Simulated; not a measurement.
# CeFNaYbSe2, r2SCAN +U: a self-consistent calculation at fixed positions

Program: an electronic-structure code (development build), plane waves with its own PAW datasets. The cell is a stack of two films. It was generated, and needn't be a real material.

## Input

Lengths are in Å, energies in eV and positions fractional. Keys for the starting density, mixing and convergence are left out.

```yaml
crystal:
  lattice:
    - [3.933502, 0.047517, 0.034042]
    - [2.007901, 3.51474, 0.07163]
    - [0.092604, 0.171533, 11.147325]
  atoms:
    - { symbol: Ce, position: [0.066811, 0.144781, 0.111818], spin: 1.0 }
    - { symbol: F, position: [0.408751, 0.396652, 0.166704] }
    - { symbol: Na, position: [0.245427, 0.798806, 0.422229] }
    - { symbol: Yb, position: [0.505299, 0.119027, 0.750638], spin: -1.0 }
    - { symbol: Se, position: [0.164244, 0.84976, 0.882469] }
    - { symbol: Se, position: [0.845685, 0.451693, 0.605344] }
kpoints:
  mp_grid: { grid: [5, 5, 2], shift: [0.5, 0.0, 0.5] }
magnetization:
  spin_polarized: true
scf:
  occupations: { method: fermi_dirac }
hamiltonian:
  pseudopotentials: { kind: paw }
  xc: r2scan
  hubbard:
    projectors: all-electron-ortho-atomic
    sites:
      - { species: Ce, l: f, u_eff: 5.08 }
      - { species: Yb, l: f, u_eff: 6.42 }
basis:
  ecutwfc: 500
```

## Result

- Free energy: -33657.3640 eV per cell, -5609.5607 eV per atom (its zero depends on the PAW datasets)
- Energy extrapolated to zero smearing: -33657.3172 eV per cell
- Valence electrons: 84
- k-points at the start of the run: 25
- Spin: collinear
- Total spin moment of the cell: about 1.8 μB

Electrons near each atom are the smooth valence density's integral over a sphere (radii in Å: Ce 1.40, F 0.96, Na 1.40, Yb 1.40, Se 1.40). The spheres may overlap, only waves up to 11 Å⁻¹ are summed, and the values aren't ionic charges. The spin moments are the program's own, from other spheres that don't overlap.

| Atom | Electrons | Spin moment, μB |
|---|---|---|
| Ce 1 | 9.34 | 1.03 |
| F 2 | 6.79 | 0.05 |
| Na 3 | 8.20 | 0.03 |
| Yb 4 | 22.21 | -0.31 |
| Se 5 | 15.32 | -0.01 |
| Se 6 | 15.18 | 0.00 |

Long-wave Fourier components of the smooth valence density, as its integral over the cell times exp(-iG·r), in electrons:

| h k l | d, Å | Re | Im |
|---|---|---|---|
| 0 0 1 | 11.142 | 3.43 | 26.1 |
| 0 0 2 | 5.571 | -13.5 | -7.19 |
| 0 0 3 | 3.714 | -12.6 | -9.36 |
| 0 1 0 | 3.489 | 9.66 | -7.23 |
| 1 1 0 | 3.461 | 5.80 | -1.93 |
| 1 0 0 | 3.392 | -4.48 | -12.1 |
| 0 1 1 | 3.359 | 17.5 | 10.4 |
| 1 1 1 | 3.333 | 3.12 | -3.74 |
| 0 1 -1 | 3.301 | 7.21 | -12.4 |
| 1 1 -1 | 3.277 | 11.5 | 20.6 |
| 1 0 -1 | 3.246 | 7.17 | -3.70 |
| 1 0 1 | 3.244 | -6.71 | -20.1 |
| 0 1 2 | 2.999 | -33.8 | 35.2 |
| 1 1 2 | 2.980 | 7.20 | -2.11 |

This state isn't known to be the ground state. An open f shell has many self-consistent states, and a run often ends in a higher one.
